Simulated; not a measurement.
# Rh2O4, PBE +U with spin-orbit coupling: a self-consistent calculation at fixed positions

Program: an electronic-structure code (development build), plane waves with its own PAW datasets. The cell is a known structure type with other elements put in, at an estimated volume. It was generated, and needn't be a real material.

## Input

Lengths are in Å, energies in eV and positions fractional. Keys for the starting density, mixing and convergence are left out.

```yaml
crystal:
  lattice:
    - [4.49966502, 0.0, 0.0]
    - [0.0, 4.49966502, 0.0]
    - [0.0, 0.0, 2.95786235]
  atoms:
    - { symbol: Rh, position: [0.0, 0.0, 0.0] }
    - { symbol: Rh, position: [0.5, 0.5, 0.5] }
    - { symbol: O, position: [0.304, 0.304, 0.0] }
    - { symbol: O, position: [0.696, 0.696, 0.0] }
    - { symbol: O, position: [0.804, 0.196, 0.5] }
    - { symbol: O, position: [0.196, 0.804, 0.5] }
kpoints:
  mp_grid: { grid: [4, 4, 6], shift: [0.0, 0.0, 0.0] }
magnetization:
  noncollinear: true
  spin_orbit: true
scf:
  occupations: { method: gaussian, width: 0.0122 }
hamiltonian:
  pseudopotentials: { kind: paw_fr }
  xc: pbe
  hubbard:
    projectors: all-electron-ortho-atomic
    sites: [{ species: Rh, l: d, u_eff: 3.88 }]
basis:
  ecutwfc: 420
```

## Result

- Free energy: -15068.0459 eV per cell, -2511.3410 eV per atom (its zero depends on the PAW datasets)
- Energy extrapolated to zero smearing: -15068.0456 eV per cell
- Valence electrons: 58
- k-points at the start of the run: 24
- Spin: spinor wavefunctions, with every site's spin moment under 0.01 μB

Electrons near each atom are the smooth valence density's integral over a sphere (radii in Å: Rh 1.40, O 0.95). The spheres may overlap, only waves up to 11 Å⁻¹ are summed, and the values aren't ionic charges.

| Atom | Electrons |
|---|---|
| Rh 1 | 17.30 |
| Rh 2 | 17.30 |
| O 3 | 5.76 |
| O 4 | 5.76 |
| O 5 | 5.76 |
| O 6 | 5.76 |

Eigenvalues of the Hubbard occupation matrices (spin and orbital together):

- Rh 1 4d: 0.44 0.44 0.46 0.46 0.86 0.86 0.92 0.92 0.98 0.98
- Rh 2 4d: 0.44 0.44 0.46 0.46 0.86 0.86 0.92 0.92 0.98 0.98

Long-wave Fourier components of the smooth valence density, as its integral over the cell times exp(-iG·r), in electrons:

| h k l | d, Å | Re | Im |
|---|---|---|---|
| 1 1 0 | 3.182 | 24.0 | 0.00 |
| 1 -1 0 | 3.182 | 24.0 | 0.00 |
| 0 1 1 | 2.472 | 12.5 | 0.00 |
| 0 1 -1 | 2.472 | 12.5 | 0.00 |
| 1 0 1 | 2.472 | 12.5 | 0.00 |
| 1 0 -1 | 2.472 | 12.5 | 0.00 |
| 0 2 0 | 2.250 | 5.03 | 0.00 |
| 2 0 0 | 2.250 | 5.03 | 0.00 |
| 1 1 1 | 2.166 | -11.7 | 0.00 |
| 1 1 -1 | 2.166 | -11.7 | 0.00 |
| 1 -1 1 | 2.166 | 11.7 | 0.00 |
| 1 -1 -1 | 2.166 | 11.7 | 0.00 |
| 1 2 0 | 2.012 | 7.20 | 0.00 |
| 1 -2 0 | 2.012 | -7.20 | 0.00 |

A later search on this cell and these settings reached a state 2.7 meV per atom lower, so the state above isn't the ground state.
